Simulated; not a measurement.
# AuKSn, r2SCAN: a self-consistent calculation at fixed positions

Program: an electronic-structure code (development build), plane waves with its own PAW datasets. The cell is a known structure type with other elements put in, then strained and with its atoms displaced. It was generated, and needn't be a real material.

## Input

Lengths are in Å, energies in eV and positions fractional. Keys for the starting density, mixing and convergence are left out.

```yaml
crystal:
  lattice:
    - [-0.036538, 3.473163, 3.448297]
    - [3.464885, -0.050722, 3.462481]
    - [3.572768, 3.595229, -0.158604]
  atoms:
    - { symbol: Au, position: [0.230648, 0.251684, 0.328397] }
    - { symbol: K, position: [0.497507, 0.505494, 0.501869] }
    - { symbol: Sn, position: [0.038522, 0.040294, 0.971249] }
kpoints:
  mp_grid: { grid: [5, 5, 4], shift: [0.0, 0.0, 0.5] }
magnetization:
  spin_polarized: false
scf:
  occupations: { method: fermi_dirac }
  lower_state_search: "off"
hamiltonian:
  pseudopotentials: { kind: paw }
  xc: r2scan
basis:
  ecutwfc: 500
```

## Result

- Free energy: -20744.3297 eV per cell, -6914.7766 eV per atom (its zero depends on the PAW datasets)
- Energy extrapolated to zero smearing: -20744.2866 eV per cell
- Valence electrons: 42
- k-points at the start of the run: 50
- Spin: not polarised

Electrons near each atom are the smooth valence density's integral over a sphere (radii in Å: Au 1.40, K 1.40, Sn 1.40). The spheres may overlap, only waves up to 11 Å⁻¹ are summed, and the values aren't ionic charges.

| Atom | Electrons |
|---|---|
| Au 1 | 17.86 |
| K 2 | 7.97 |
| Sn 3 | 12.11 |

Long-wave Fourier components of the smooth valence density, as its integral over the cell times exp(-iG·r), in electrons:

| h k l | d, Å | Re | Im |
|---|---|---|---|
| 0 0 1 | 4.241 | -3.35 | -11.1 |
| 0 1 0 | 4.073 | 3.33 | -16.8 |
| 1 0 0 | 4.052 | 5.26 | -16.9 |
| 1 1 1 | 3.996 | 8.63 | 10.4 |
| 1 0 1 | 3.556 | 2.52 | 4.31 |
| 0 1 1 | 3.534 | 3.24 | 5.49 |
| 1 1 0 | 3.529 | 0.58 | -5.98 |
| 0 1 -1 | 2.567 | 19.5 | 1.66 |
| 1 0 -1 | 2.549 | 18.7 | 3.03 |
| 1 1 2 | 2.530 | 17.3 | -8.68 |
| 1 -1 0 | 2.484 | 20.5 | 1.55 |
| 1 2 1 | 2.449 | 18.4 | -7.49 |
| 2 1 1 | 2.447 | 18.9 | -6.04 |
| 1 0 2 | 2.190 | 8.53 | 5.95 |

This state isn't known to be the ground state.
